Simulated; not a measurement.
# Se8Pt2Ir2Er4, a composed functional: a self-consistent calculation at fixed positions

Program: an electronic-structure code (development build), plane waves with its own PAW datasets. The cell is a known structure type with other elements put in, at an estimated volume. It was generated, and needn't be a real material.

## Input

Lengths are in Å, energies in eV and positions fractional. Keys for the starting density, mixing and convergence are left out.

```yaml
crystal:
  lattice:
    - [3.965537, 0.0, 0.0]
    - [1.982768, -6.71241, 0.0]
    - [0.0, 0.0, -13.817371]
  atoms:
    - { symbol: Se, position: [0.4366, 0.1268, 0.75] }
    - { symbol: Se, position: [0.5634, 0.8732, 0.25] }
    - { symbol: Pt, position: [0.8391, 0.3218, 0.75] }
    - { symbol: Pt, position: [0.1609, 0.6782, 0.25] }
    - { symbol: Ir, position: [0.1129, 0.7742, 0.75], spin: 1.0 }
    - { symbol: Ir, position: [0.8871, 0.2258, 0.25], spin: 1.0 }
    - { symbol: Se, position: [0.73383, 0.53234, 0.8893] }
    - { symbol: Se, position: [0.26617, 0.46766, 0.3893] }
    - { symbol: Se, position: [0.26617, 0.46766, 0.1107] }
    - { symbol: Se, position: [0.73383, 0.53234, 0.6107] }
    - { symbol: Se, position: [0.0, 0.0, 0.0] }
    - { symbol: Se, position: [0.0, 0.0, 0.5] }
    - { symbol: Er, position: [0.63439, 0.73122, 0.06445], spin: -3.0 }
    - { symbol: Er, position: [0.36561, 0.26878, 0.56445], spin: -3.0 }
    - { symbol: Er, position: [0.36561, 0.26878, 0.93555], spin: 3.0 }
    - { symbol: Er, position: [0.63439, 0.73122, 0.43555], spin: 3.0 }
kpoints:
  mp_grid: { grid: [5, 3, 2], shift: [0.5, 0.0, 0.0] }
magnetization:
  spin_polarized: true
scf:
  occupations: { method: gaussian, width: 0.0251 }
hamiltonian:
  pseudopotentials: { kind: paw }
  xc: { exchange: { rpbe: 0.84, b88: 0.16 }, correlation: vwn5 }
basis:
  ecutwfc: 420
```

## Result

- Free energy: -142204.9876 eV per cell, -8887.8117 eV per atom (its zero depends on the PAW datasets)
- Energy extrapolated to zero smearing: -142204.9849 eV per cell
- Valence electrons: 286
- k-points at the start of the run: 16
- Spin: collinear

Electrons near each atom are the smooth valence density's integral over a sphere (radii in Å: Se 1.40, Pt 1.40, Ir 1.40, Er 1.40). The spheres may overlap, only waves up to 11 Å⁻¹ are summed, and the values aren't ionic charges. The spin moments are the program's own, from other spheres that don't overlap.

| Atom | Electrons | Spin moment, μB |
|---|---|---|
| Se 1 | 15.39 | 0.03 |
| Se 2 | 15.39 | 0.03 |
| Pt 3 | 17.34 | 0.03 |
| Pt 4 | 17.34 | 0.03 |
| Ir 5 | 15.41 | 1.56 |
| Ir 6 | 15.41 | 1.56 |
| Se 7 | 15.32 | 0.06 |
| Se 8 | 15.32 | 0.06 |
| Se 9 | 15.32 | 0.05 |
| Se 10 | 15.32 | 0.05 |
| Se 11 | 15.19 | 0.05 |
| Se 12 | 15.19 | 0.05 |
| Er 13 | 20.05 | -2.56 |
| Er 14 | 20.05 | -2.56 |
| Er 15 | 20.05 | 2.60 |
| Er 16 | 20.05 | 2.60 |

Long-wave Fourier components of the smooth valence density, as its integral over the cell times exp(-iG·r), in electrons:

| h k l | d, Å | Re | Im |
|---|---|---|---|
| 0 0 2 | 6.909 | 2.67 | 0.00 |
| 0 1 0 | 6.712 | -26.3 | 0.00 |
| 0 1 1 | 6.038 | 42.5 | 0.00 |
| 0 1 -1 | 6.038 | -42.5 | 0.00 |
| 0 1 2 | 4.814 | 1.48 | -0.01 |
| 0 1 -2 | 4.814 | 1.48 | 0.01 |
| 1 0 0 | 3.803 | -14.5 | 0.00 |
| 1 1 0 | 3.803 | -14.5 | 0.00 |
| 0 1 3 | 3.798 | 35.3 | 0.00 |
| 0 1 -3 | 3.798 | -35.3 | 0.00 |
| 1 0 1 | 3.667 | -8.81 | 0.00 |
| 1 0 -1 | 3.667 | 8.81 | 0.00 |
| 1 1 1 | 3.667 | 8.79 | -0.01 |
| 1 1 -1 | 3.667 | -8.79 | -0.01 |

This state isn't known to be the ground state. An open f shell has many self-consistent states, and a run often ends in a higher one.
